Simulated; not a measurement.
# Si6Co4Tb4La, r2SCAN: a self-consistent calculation at fixed positions

Program: an electronic-structure code (development build), plane waves with its own PAW datasets. The cell is a stack of two films. It was generated, and needn't be a real material.

## Input

Lengths are in Å, energies in eV and positions fractional. Keys for the starting density, mixing and convergence are left out.

```yaml
crystal:
  lattice:
    - [8.717302, 0.001467, -0.003324]
    - [0.992876, 4.041535, 0.005491]
    - [-0.003466, 0.013219, 9.10965]
  atoms:
    - { symbol: Si, position: [0.116917, 0.695057, 0.493823] }
    - { symbol: Si, position: [0.001174, 0.242906, 0.13339] }
    - { symbol: Co, position: [0.939046, 0.73908, 0.256325] }
    - { symbol: Co, position: [0.219306, 0.166056, 0.373712] }
    - { symbol: Tb, position: [0.275213, 0.595491, 0.105991] }
    - { symbol: Tb, position: [0.906138, 0.267719, 0.514879] }
    - { symbol: Tb, position: [0.460854, 0.503034, 0.488446] }
    - { symbol: Tb, position: [0.697965, 0.378495, 0.127959] }
    - { symbol: Si, position: [0.446363, 0.011845, 0.215859] }
    - { symbol: Si, position: [0.692541, 0.898145, 0.387923] }
    - { symbol: La, position: [0.861505, 0.800988, 0.823515] }
    - { symbol: Si, position: [0.139496, 0.227386, 0.856753] }
    - { symbol: Si, position: [0.564917, 0.496833, 0.790997] }
    - { symbol: Co, position: [0.266627, 0.626594, 0.763089] }
    - { symbol: Co, position: [0.462025, 0.012939, 0.920672] }
kpoints:
  mp_grid: { grid: [2, 5, 2], shift: [0.5, 0.0, 0.0] }
magnetization:
  spin_polarized: false
scf:
  occupations: { method: fermi_dirac }
  lower_state_search: standard
hamiltonian:
  pseudopotentials: { kind: paw }
  xc: r2scan
basis:
  ecutwfc: 500
```

## Result

- Free energy: -70433.0016 eV per cell, -4695.5334 eV per atom (its zero depends on the PAW datasets)
- Energy extrapolated to zero smearing: -70432.6253 eV per cell
- Valence electrons: 179
- k-points at the start of the run: 10
- Spin: not polarised

Electrons near each atom are the smooth valence density's integral over a sphere (radii in Å: Si 1.40, Co 1.39, Tb 1.40, La 1.40). The spheres may overlap, only waves up to 11 Å⁻¹ are summed, and the values aren't ionic charges.

| Atom | Electrons |
|---|---|
| Si 1 | 3.37 |
| Si 2 | 3.38 |
| Co 3 | 16.69 |
| Co 4 | 16.58 |
| Tb 5 | 16.85 |
| Tb 6 | 16.89 |
| Tb 7 | 16.77 |
| Tb 8 | 16.84 |
| Si 9 | 3.46 |
| Si 10 | 3.34 |
| La 11 | 8.16 |
| Si 12 | 3.19 |
| Si 13 | 3.21 |
| Co 14 | 16.45 |
| Co 15 | 16.36 |

Long-wave Fourier components of the smooth valence density, as its integral over the cell times exp(-iG·r), in electrons:

| h k l | d, Å | Re | Im |
|---|---|---|---|
| 0 0 1 | 9.110 | -1.24 | -21.0 |
| 1 0 0 | 8.465 | -3.50 | -19.5 |
| 1 0 -1 | 6.206 | -24.9 | 13.4 |
| 1 0 1 | 6.197 | -8.81 | -12.8 |
| 0 0 2 | 4.555 | 4.23 | 9.12 |
| 2 0 0 | 4.233 | -8.68 | 30.2 |
| 1 1 0 | 4.041 | 16.7 | 7.73 |
| 0 1 0 | 4.041 | -23.6 | 0.08 |
| 1 0 -2 | 4.013 | -35.5 | 8.06 |
| 1 0 2 | 4.009 | -3.84 | 0.07 |
| 2 0 -1 | 3.841 | -8.21 | -13.1 |
| 2 0 1 | 3.836 | -19.7 | -2.88 |
| 0 1 1 | 3.698 | -2.41 | 22.6 |
| 1 1 1 | 3.697 | -10.9 | 18.2 |

This state isn't known to be the ground state.
